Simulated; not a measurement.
# LaOs2, a composed functional: a self-consistent calculation at fixed positions

Program: an electronic-structure code (development build), plane waves with its own PAW datasets. The cell is a known structure type with other elements put in, then strained and with its atoms displaced. It was generated, and needn't be a real material.

## Input

Lengths are in Å, energies in eV and positions fractional. Keys for the starting density, mixing and convergence are left out.

```yaml
crystal:
  lattice:
    - [2.316234, 4.033693, 0.08698]
    - [-2.344454, 4.049986, 0.165452]
    - [-0.068973, 0.128099, 3.732625]
  atoms:
    - { symbol: La, position: [0.982743, 0.000308, 0.986963] }
    - { symbol: Os, position: [0.323759, 0.372647, 0.479097] }
    - { symbol: Os, position: [0.626846, 0.690295, 0.518115] }
kpoints:
  mp_grid: { grid: [5, 5, 5], shift: [0.5, 0.0, 0.5] }
magnetization:
  spin_polarized: false
scf:
  occupations: { method: fermi_dirac, width: 0.047 }
  lower_state_search: "off"
hamiltonian:
  pseudopotentials: { kind: paw }
  xc: { exchange: { slater: 0.65, b88: 0.35 }, correlation: lyp }
basis:
  ecutwfc: 420
```

## Result

- Free energy: -28403.9767 eV per cell, -9467.9922 eV per atom (its zero depends on the PAW datasets)
- Energy extrapolated to zero smearing: -28403.9569 eV per cell
- Valence electrons: 43
- k-points at the start of the run: 63
- Spin: not polarised

Electrons near each atom are the smooth valence density's integral over a sphere (radii in Å: La 1.40, Os 1.40). The spheres may overlap, only waves up to 11 Å⁻¹ are summed, and the values aren't ionic charges.

| Atom | Electrons |
|---|---|
| La 1 | 8.26 |
| Os 2 | 14.69 |
| Os 3 | 14.68 |

Long-wave Fourier components of the smooth valence density, as its integral over the cell times exp(-iG·r), in electrons:

| h k l | d, Å | Re | Im |
|---|---|---|---|
| 0 1 0 | 4.044 | -6.25 | 2.47 |
| 1 1 0 | 4.035 | -2.52 | 1.02 |
| 1 0 0 | 4.025 | -7.25 | -1.43 |
| 0 0 1 | 3.725 | -16.2 | 0.27 |
| 1 1 1 | 2.831 | 11.7 | 0.40 |
| 0 1 1 | 2.830 | 10.9 | -1.11 |
| 1 0 1 | 2.737 | 11.0 | 1.91 |
| 1 0 -1 | 2.731 | 14.2 | 1.69 |
| 0 1 -1 | 2.658 | 13.0 | -2.33 |
| 1 1 -1 | 2.652 | 7.07 | -0.13 |
| 1 2 0 | 2.335 | 14.9 | -2.85 |
| 1 -1 0 | 2.329 | 14.4 | 4.73 |
| 2 1 0 | 2.324 | 14.9 | 1.92 |
| 1 2 1 | 2.048 | -8.75 | 2.73 |

This state isn't known to be the ground state.
